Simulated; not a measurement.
# BaB2O5CuBe2Li2P2, a composed functional: a self-consistent calculation at fixed positions

Program: an electronic-structure code (development build), plane waves with its own PAW datasets. The cell is a stack of two films. It was generated, and needn't be a real material.

## Input

Lengths are in Å, energies in eV and positions fractional. Keys for the starting density, mixing and convergence are left out.

```yaml
crystal:
  lattice:
    - [5.820537, 0.006984, -0.004238]
    - [0.127162, 3.763446, 0.028127]
    - [-0.006926, 0.070845, 9.318922]
  atoms:
    - { symbol: Ba, position: [0.40399, 0.385576, 0.114946] }
    - { symbol: B, position: [0.11208, 0.033027, 0.386808] }
    - { symbol: B, position: [0.874129, 0.796606, 0.187741] }
    - { symbol: O, position: [0.091366, 0.909089, 0.248629] }
    - { symbol: O, position: [0.308676, 0.206239, 0.418308] }
    - { symbol: O, position: [0.899409, 0.614606, 0.069258] }
    - { symbol: O, position: [0.944866, 0.996429, 0.488383] }
    - { symbol: O, position: [0.659075, 0.876087, 0.253179] }
    - { symbol: Cu, position: [0.621428, 0.953934, 0.446643] }
    - { symbol: Be, position: [0.220656, 0.279244, 0.661619] }
    - { symbol: Be, position: [0.213479, 0.783831, 0.849144] }
    - { symbol: Li, position: [0.868102, 0.789783, 0.658189] }
    - { symbol: Li, position: [0.560712, 0.282474, 0.848086] }
    - { symbol: P, position: [0.43737, 0.779413, 0.662917] }
    - { symbol: P, position: [0.000398, 0.286806, 0.849741] }
kpoints:
  mp_grid: { grid: [3, 5, 2], shift: [0.5, 0.0, 0.0] }
magnetization:
  spin_polarized: true
scf:
  occupations: { method: fermi_dirac }
hamiltonian:
  pseudopotentials: { kind: paw }
  xc: { exchange: { rpbe: 0.39, b88: 0.61 }, correlation: pbe }
basis:
  ecutwfc: 420
```

## Result

- Free energy: -17879.0134 eV per cell, -1191.9342 eV per atom (its zero depends on the PAW datasets)
- Energy extrapolated to zero smearing: -17878.9655 eV per cell
- Valence electrons: 85
- k-points at the start of the run: 16
- Spin: collinear
- Total spin moment of the cell: about 0.7 μB

Electrons near each atom are the smooth valence density's integral over a sphere (radii in Å: Ba 1.40, B 1.15, O 0.95, Cu 1.40, Be 1.31, Li 1.40, P 1.39). The spheres may overlap, only waves up to 11 Å⁻¹ are summed, and the values aren't ionic charges. The spin moments are the program's own, from other spheres that don't overlap.

| Atom | Electrons | Spin moment, μB |
|---|---|---|
| Ba 1 | 7.37 | 0.00 |
| B 2 | 5.38 | 0.00 |
| B 3 | 5.14 | 0.00 |
| O 4 | 5.99 | 0.00 |
| O 5 | 5.83 | 0.04 |
| O 6 | 5.85 | 0.01 |
| O 7 | 5.88 | 0.05 |
| O 8 | 5.86 | 0.04 |
| Cu 9 | 19.03 | 0.34 |
| Be 10 | 1.90 | 0.00 |
| Be 11 | 1.99 | 0.01 |
| Li 12 | 3.30 | 0.00 |
| Li 13 | 2.75 | 0.00 |
| P 14 | 4.64 | 0.03 |
| P 15 | 4.56 | 0.02 |

Long-wave Fourier components of the smooth valence density, as its integral over the cell times exp(-iG·r), in electrons:

| h k l | d, Å | Re | Im |
|---|---|---|---|
| 0 0 1 | 9.318 | -17.0 | -18.4 |
| 1 0 0 | 5.817 | -5.32 | 8.39 |
| 1 0 -1 | 4.939 | 5.93 | -8.89 |
| 1 0 1 | 4.930 | 13.2 | -4.25 |
| 0 0 2 | 4.659 | 8.32 | 6.68 |
| 0 1 0 | 3.763 | 23.9 | 7.46 |
| 1 0 -2 | 3.640 | -2.95 | 12.7 |
| 1 0 2 | 3.633 | -6.44 | 1.72 |
| 0 1 1 | 3.508 | -22.1 | -13.6 |
| 0 1 -1 | 3.471 | -33.2 | 8.33 |
| 1 1 0 | 3.211 | -17.1 | 13.3 |
| 1 -1 0 | 3.110 | 8.50 | 6.46 |
| 0 0 3 | 3.106 | -13.7 | -15.3 |
| 1 1 1 | 3.047 | 15.8 | 3.10 |

This state isn't known to be the ground state.
